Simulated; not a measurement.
# CdCrF6I, PBE +U: a self-consistent calculation at fixed positions

Program: an electronic-structure code (development build), plane waves with its own PAW datasets. The cell is a crystal's, with a point defect. It was generated, and needn't be a real material.

## Input

Lengths are in Å, energies in eV and positions fractional. Keys for the starting density, mixing and convergence are left out.

```yaml
crystal:
  lattice:
    - [2.888664, 5.007336, 0.040451]
    - [-2.951189, 5.043434, -0.001081]
    - [0.058751, -3.329508, 5.26782]
  atoms:
    - { symbol: Cd, position: [0.495283, 0.478908, 0.477663] }
    - { symbol: Cr, position: [0.02288, 0.001043, 0.007466] }
    - { symbol: F, position: [0.222155, 0.645637, 0.76387] }
    - { symbol: F, position: [0.930276, 0.211941, 0.792326] }
    - { symbol: F, position: [0.620263, 0.908187, 0.774665] }
    - { symbol: F, position: [0.822253, 0.375891, 0.245166] }
    - { symbol: F, position: [0.08911, 0.752483, 0.229019] }
    - { symbol: F, position: [0.356752, 0.068824, 0.207611] }
    - { symbol: I, position: [0.875751, 0.68991, 0.346639] }
kpoints:
  mp_grid: { grid: [4, 4, 4], shift: [0.5, 0.5, 0.0] }
magnetization:
  spin_polarized: true
scf:
  occupations: { method: fermi_dirac }
hamiltonian:
  pseudopotentials: { kind: paw }
  xc: pbe
  hubbard:
    projectors: all-electron-ortho-atomic
    sites: [{ species: Cr, l: d, u_eff: 4.92 }]
    double_counting: amf
basis:
  ecutwfc: 420
```

## Result

- Free energy: -23992.4710 eV per cell, -2665.8301 eV per atom (its zero depends on the PAW datasets)
- Energy extrapolated to zero smearing: -23992.4291 eV per cell
- Valence electrons: 93
- k-points at the start of the run: 32
- Spin: collinear
- Total spin moment of the cell: about -0.9 μB

Electrons near each atom are the smooth valence density's integral over a sphere (radii in Å: Cd 1.40, Cr 1.40, F 0.96, I 1.40). The spheres may overlap, only waves up to 11 Å⁻¹ are summed, and the values aren't ionic charges. The spin moments are the program's own, from other spheres that don't overlap.

| Atom | Electrons | Spin moment, μB |
|---|---|---|
| Cd 1 | 18.38 | 0.01 |
| Cr 2 | 13.26 | -0.61 |
| F 3 | 6.67 | -0.02 |
| F 4 | 6.65 | -0.02 |
| F 5 | 6.60 | -0.02 |
| F 6 | 6.86 | -0.01 |
| F 7 | 6.77 | -0.02 |
| F 8 | 6.69 | -0.07 |
| I 9 | 15.68 | -0.01 |

Eigenvalues of the Hubbard occupation matrices (spin up; spin down):

- Cr 2 3d: 0.09 0.09 0.24 0.32 0.98; 0.06 0.19 0.21 0.98 0.98

Long-wave Fourier components of the smooth valence density, as its integral over the cell times exp(-iG·r), in electrons:

| h k l | d, Å | Re | Im |
|---|---|---|---|
| 0 0 1 | 5.280 | -6.92 | -13.9 |
| 0 1 0 | 4.822 | -5.56 | 11.8 |
| 1 0 0 | 4.809 | 10.4 | 5.19 |
| 1 1 -1 | 4.779 | 1.23 | -17.7 |
| 0 1 -1 | 4.290 | 25.3 | -12.5 |
| 1 1 0 | 4.258 | 16.4 | 3.45 |
| 1 0 -1 | 4.210 | 18.0 | 0.91 |
| 1 0 1 | 3.135 | 22.3 | -12.0 |
| 0 1 1 | 3.110 | 31.7 | 1.82 |
| 1 1 -2 | 3.098 | 27.4 | 4.41 |
| 1 2 -1 | 2.921 | 15.4 | 4.54 |
| 1 -1 0 | 2.920 | 9.69 | -10.0 |
| 2 1 -1 | 2.890 | 17.1 | -8.15 |
| 0 1 -2 | 2.698 | 1.58 | 1.86 |

This state isn't known to be the ground state.
